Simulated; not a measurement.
# Cd2Pr2, PBE +U: a self-consistent calculation at fixed positions

Program: an electronic-structure code (development build), plane waves with its own PAW datasets. The cell is a known structure type with other elements put in, at an estimated volume. It was generated, and needn't be a real material.

## Input

Lengths are in Å, energies in eV and positions fractional. Keys for the starting density, mixing and convergence are left out.

```yaml
crystal:
  lattice:
    - [4.48869178, 0.0, 0.0]
    - [-2.24434589, 3.88732221, 0.0]
    - [0.0, 0.0, 7.34799866]
  atoms:
    - { symbol: Cd, position: [0.33333, 0.66667, 0.0] }
    - { symbol: Cd, position: [0.66666, 0.33333, 0.5] }
    - { symbol: Pr, position: [0.33333, 0.66667, 0.385], spin: 1.4 }
    - { symbol: Pr, position: [0.66666, 0.33333, 0.885], spin: 1.4 }
  symmetry: { detect: false, time_reversal: true }
kpoints:
  mp_grid: { grid: [5, 5, 3], shift: [0.0, 0.0, 0.5] }
magnetization:
  spin_polarized: true
scf:
  occupations: { method: cold, width: 0.0323 }
hamiltonian:
  pseudopotentials: { kind: paw }
  xc: pbe
  hubbard:
    projectors: atomic
    sites: [{ species: Pr, l: f, u: 4.5, j: 0.68 }]
basis:
  ecutwfc: 420
```

## Result

- Free energy: -30373.3005 eV per cell, -7593.3251 eV per atom (its zero depends on the PAW datasets)
- Energy extrapolated to zero smearing: -30373.3004 eV per cell
- Valence electrons: 66
- k-points at the start of the run: 38
- Spin: collinear
- Total spin moment of the cell: about 6.0 μB

Electrons near each atom are the smooth valence density's integral over a sphere (radii in Å: Cd 1.40, Pr 1.40). The spheres may overlap, only waves up to 11 Å⁻¹ are summed, and the values aren't ionic charges. The spin moments are the program's own, from other spheres that don't overlap.

| Atom | Electrons | Spin moment, μB |
|---|---|---|
| Cd 1 | 19.07 | 0.04 |
| Cd 2 | 19.07 | 0.04 |
| Pr 3 | 10.73 | 2.59 |
| Pr 4 | 10.73 | 2.59 |

Long-wave Fourier components of the smooth valence density, as its integral over the cell times exp(-iG·r), in electrons:

| h k l | d, Å | Re | Im |
|---|---|---|---|
| 0 1 0 | 3.887 | -23.2 | 0.00 |
| 1 0 0 | 3.887 | -23.2 | 0.00 |
| 1 -1 0 | 3.887 | -23.2 | 0.00 |
| 0 0 2 | 3.674 | 32.1 | 14.3 |
| 0 1 1 | 3.436 | 7.75 | 16.5 |
| 0 1 -1 | 3.436 | -7.75 | 16.5 |
| 1 0 1 | 3.436 | -7.75 | -16.5 |
| 1 0 -1 | 3.436 | 7.75 | -16.5 |
| 1 -1 1 | 3.436 | 7.75 | 16.5 |
| 1 -1 -1 | 3.436 | -7.75 | 16.5 |
| 0 1 2 | 2.670 | -12.9 | -4.95 |
| 0 1 -2 | 2.670 | -12.9 | 4.95 |
| 1 0 2 | 2.670 | -12.9 | -4.95 |
| 1 0 -2 | 2.670 | -12.9 | 4.95 |

This state isn't known to be the ground state. An open f shell has many self-consistent states, and a run often ends in a higher one.
